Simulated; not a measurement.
# CsS2Si2, a composed functional: a self-consistent calculation at fixed positions

Program: an electronic-structure code (development build), plane waves with its own PAW datasets. The cell is a known structure type with other elements put in, then strained and with its atoms displaced. It was generated, and needn't be a real material.

## Input

Lengths are in Å, energies in eV and positions fractional. Keys for the starting density, mixing and convergence are left out.

```yaml
crystal:
  lattice:
    - [-0.108955, 3.859039, 0.032375]
    - [3.915078, -0.108955, 0.054266]
    - [1.80423, 1.81608, -7.136427]
  atoms:
    - { symbol: Cs, position: [0.98731, 0.952606, 0.004528] }
    - { symbol: S, position: [0.780463, 0.285266, 0.459053] }
    - { symbol: S, position: [0.220839, 0.737954, 0.489642] }
    - { symbol: Si, position: [0.350613, 0.316817, 0.277164] }
    - { symbol: Si, position: [0.671894, 0.626269, 0.752067] }
kpoints:
  mp_grid: { grid: [5, 5, 3], shift: [0.0, 0.0, 0.0] }
magnetization:
  spin_polarized: false
scf:
  occupations: { method: tetrahedron }
  lower_state_search: "off"
hamiltonian:
  pseudopotentials: { kind: paw }
  xc: { exchange: rpbe, correlation: lyp }
basis:
  ecutwfc: 420
```

## Result

- Free energy: -8764.0386 eV per cell, -1752.8077 eV per atom (its zero depends on the PAW datasets)
- Valence electrons: 29
- k-points at the start of the run: 38
- Spin: not polarised

Electrons near each atom are the smooth valence density's integral over a sphere (radii in Å: Cs 1.40, S 1.32, Si 1.40). The spheres may overlap, only waves up to 11 Å⁻¹ are summed, and the values aren't ionic charges.

| Atom | Electrons |
|---|---|
| Cs 1 | 6.78 |
| S 2 | 5.44 |
| S 3 | 5.37 |
| Si 4 | 3.36 |
| Si 5 | 2.97 |

Long-wave Fourier components of the smooth valence density, as its integral over the cell times exp(-iG·r), in electrons:

| h k l | d, Å | Re | Im |
|---|---|---|---|
| 0 0 1 | 7.177 | -3.49 | -1.80 |
| 0 1 0 | 3.799 | 1.14 | 0.98 |
| 0 1 1 | 3.745 | 1.78 | 0.96 |
| 1 0 0 | 3.739 | 3.67 | 0.50 |
| 1 0 1 | 3.706 | 0.87 | 0.50 |
| 0 0 2 | 3.588 | 7.15 | 2.46 |
| 0 1 -1 | 3.070 | 6.06 | 1.10 |
| 1 0 -1 | 3.028 | 3.39 | 0.61 |
| 0 1 2 | 2.986 | 4.45 | 0.76 |
| 1 0 2 | 2.976 | 4.02 | -0.22 |
| 1 -1 0 | 2.825 | -0.51 | -1.31 |
| 1 1 1 | 2.670 | -0.68 | 0.47 |
| 1 -1 1 | 2.636 | 6.04 | 0.28 |
| 1 -1 -1 | 2.622 | 6.07 | -0.69 |

This state isn't known to be the ground state.
